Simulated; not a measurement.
# SiAlRh3, PBE: a self-consistent calculation at fixed positions

Program: an electronic-structure code (development build), plane waves with its own PAW datasets. The cell is a known structure type with other elements put in, at an estimated volume. It was generated, and needn't be a real material.

## Input

Lengths are in Å, energies in eV and positions fractional. Keys for the starting density, mixing and convergence are left out.

```yaml
crystal:
  lattice:
    - [4.106148, 0.0, 0.0]
    - [0.0, 4.106148, 0.0]
    - [0.0, 0.0, 4.106148]
  atoms:
    - { symbol: Si, position: [0.5, 0.5, 0.5] }
    - { symbol: Al, position: [0.0, 0.0, 0.0] }
    - { symbol: Rh, position: [0.0, 0.5, 0.5] }
    - { symbol: Rh, position: [0.5, 0.0, 0.5] }
    - { symbol: Rh, position: [0.5, 0.5, 0.0] }
kpoints:
  mp_grid: { grid: [5, 5, 5], shift: [0.5, 0.5, 0.5] }
magnetization:
  spin_polarized: false
scf:
  occupations: { method: fermi_dirac }
  lower_state_search: "off"
hamiltonian:
  pseudopotentials: { kind: paw }
  xc: pbe
basis:
  ecutwfc: 420
```

## Result

- Free energy: -20380.9147 eV per cell, -4076.1829 eV per atom (its zero depends on the PAW datasets)
- Energy extrapolated to zero smearing: -20380.8986 eV per cell
- Valence electrons: 58
- k-points at the start of the run: 10
- Spin: not polarised

Electrons near each atom are the smooth valence density's integral over a sphere (radii in Å: Si 1.40, Al 1.40, Rh 1.40). The spheres may overlap, only waves up to 11 Å⁻¹ are summed, and the values aren't ionic charges.

| Atom | Electrons |
|---|---|
| Si 1 | 7.06 |
| Al 2 | 1.85 |
| Rh 3 | 16.84 |
| Rh 4 | 16.84 |
| Rh 5 | 16.84 |

Long-wave Fourier components of the smooth valence density, as its integral over the cell times exp(-iG·r), in electrons:

| h k l | d, Å | Re | Im |
|---|---|---|---|
| 0 0 1 | 4.106 | -14.1 | 0.00 |
| 0 1 0 | 4.106 | -14.1 | 0.00 |
| 1 0 0 | 4.106 | -14.1 | 0.00 |
| 0 1 1 | 2.904 | -9.08 | 0.00 |
| 0 1 -1 | 2.904 | -9.08 | 0.00 |
| 1 0 1 | 2.904 | -9.08 | 0.00 |
| 1 0 -1 | 2.904 | -9.08 | 0.00 |
| 1 1 0 | 2.904 | -9.08 | 0.00 |
| 1 -1 0 | 2.904 | -9.08 | 0.00 |
| 1 1 1 | 2.371 | 24.8 | 0.00 |
| 1 1 -1 | 2.371 | 24.8 | 0.00 |
| 1 -1 1 | 2.371 | 24.8 | 0.00 |
| 1 -1 -1 | 2.371 | 24.8 | 0.00 |
| 0 0 2 | 2.053 | 20.8 | 0.00 |

This state isn't known to be the ground state.
